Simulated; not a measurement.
# H4Au4Nd4, PBE: a self-consistent calculation at fixed positions

Program: an electronic-structure code (development build), plane waves with its own PAW datasets. The cell is a known structure type with other elements put in, at an estimated volume. It was generated, and needn't be a real material.

## Input

Lengths are in Å, energies in eV and positions fractional. Keys for the starting density, mixing and convergence are left out.

```yaml
crystal:
  lattice:
    - [-2.1738647, 3.47215199, 3.74357604]
    - [4.3477294, 0.0, 0.0]
    - [4.3477294, 6.94430398, -7.48715209]
  atoms:
    - { symbol: H, position: [0.656, 0.341, 0.487] }
    - { symbol: H, position: [0.656, 0.341, 0.987] }
    - { symbol: H, position: [0.026, 0.341, 0.172] }
    - { symbol: H, position: [0.026, 0.341, 0.672] }
    - { symbol: Au, position: [0.2275, 0.0057, 0.10805] }
    - { symbol: Au, position: [0.2275, 0.0057, 0.60805] }
    - { symbol: Au, position: [0.7839, 0.0057, 0.38625] }
    - { symbol: Au, position: [0.7839, 0.0057, 0.88625] }
    - { symbol: Nd, position: [0.6371, 0.6371, 0.18145], spin: 3.0 }
    - { symbol: Nd, position: [0.6371, 0.6371, 0.68145], spin: 3.0 }
    - { symbol: Nd, position: [0.2077, 0.7077, 0.39615], spin: 3.0 }
    - { symbol: Nd, position: [0.2077, 0.7077, 0.89615], spin: 3.0 }
kpoints:
  mp_grid: { grid: [4, 5, 2], shift: [0.0, 0.5, 0.5] }
magnetization:
  spin_polarized: true
scf:
  occupations: { method: gaussian, width: 0.016 }
hamiltonian:
  pseudopotentials: { kind: paw }
  xc: pbe
basis:
  ecutwfc: 420
```

## Result

- Free energy: -81987.6406 eV per cell, -6832.3034 eV per atom (its zero depends on the PAW datasets)
- Energy extrapolated to zero smearing: -81987.6397 eV per cell
- Valence electrons: 136
- k-points at the start of the run: 20
- Spin: collinear
- Total spin moment of the cell: about 15.2 μB

Electrons near each atom are the smooth valence density's integral over a sphere (radii in Å: H 0.66, Au 1.40, Nd 1.40). The spheres may overlap, only waves up to 11 Å⁻¹ are summed, and the values aren't ionic charges. The spin moments are the program's own, from other spheres that don't overlap.

| Atom | Electrons | Spin moment, μB |
|---|---|---|
| H 1 | 0.52 | -0.03 |
| H 2 | 0.52 | -0.03 |
| H 3 | 0.52 | -0.03 |
| H 4 | 0.52 | -0.03 |
| Au 5 | 17.92 | -0.01 |
| Au 6 | 17.92 | -0.01 |
| Au 7 | 17.92 | -0.02 |
| Au 8 | 17.92 | -0.02 |
| Nd 9 | 11.59 | 3.46 |
| Nd 10 | 11.59 | 3.46 |
| Nd 11 | 11.64 | 3.48 |
| Nd 12 | 11.64 | 3.48 |

Long-wave Fourier components of the smooth valence density, as its integral over the cell times exp(-iG·r), in electrons:

| h k l | d, Å | Re | Im |
|---|---|---|---|
| 0 0 2 | 5.091 | 3.92 | 3.44 |
| 1 0 0 | 5.091 | 3.91 | -3.44 |
| 0 1 0 | 3.760 | 38.5 | 24.2 |
| 1 -1 -2 | 3.760 | 38.5 | 24.2 |
| 1 0 -2 | 3.744 | 37.0 | -26.1 |
| 0 1 2 | 3.685 | 8.20 | 0.00 |
| 1 -1 0 | 3.685 | 8.20 | 0.00 |
| 1 0 2 | 3.472 | -20.4 | 0.00 |
| 0 1 -2 | 2.626 | 15.4 | -6.80 |
| 1 -1 -4 | 2.626 | 15.4 | -6.79 |
| 1 1 0 | 2.626 | 15.4 | -6.79 |
| 2 -1 -2 | 2.626 | 15.4 | -6.81 |
| 0 1 4 | 2.551 | -45.8 | -21.0 |
| 1 -1 2 | 2.551 | -45.9 | -21.0 |

This state isn't known to be the ground state. An open f shell has many self-consistent states, and a run often ends in a higher one.
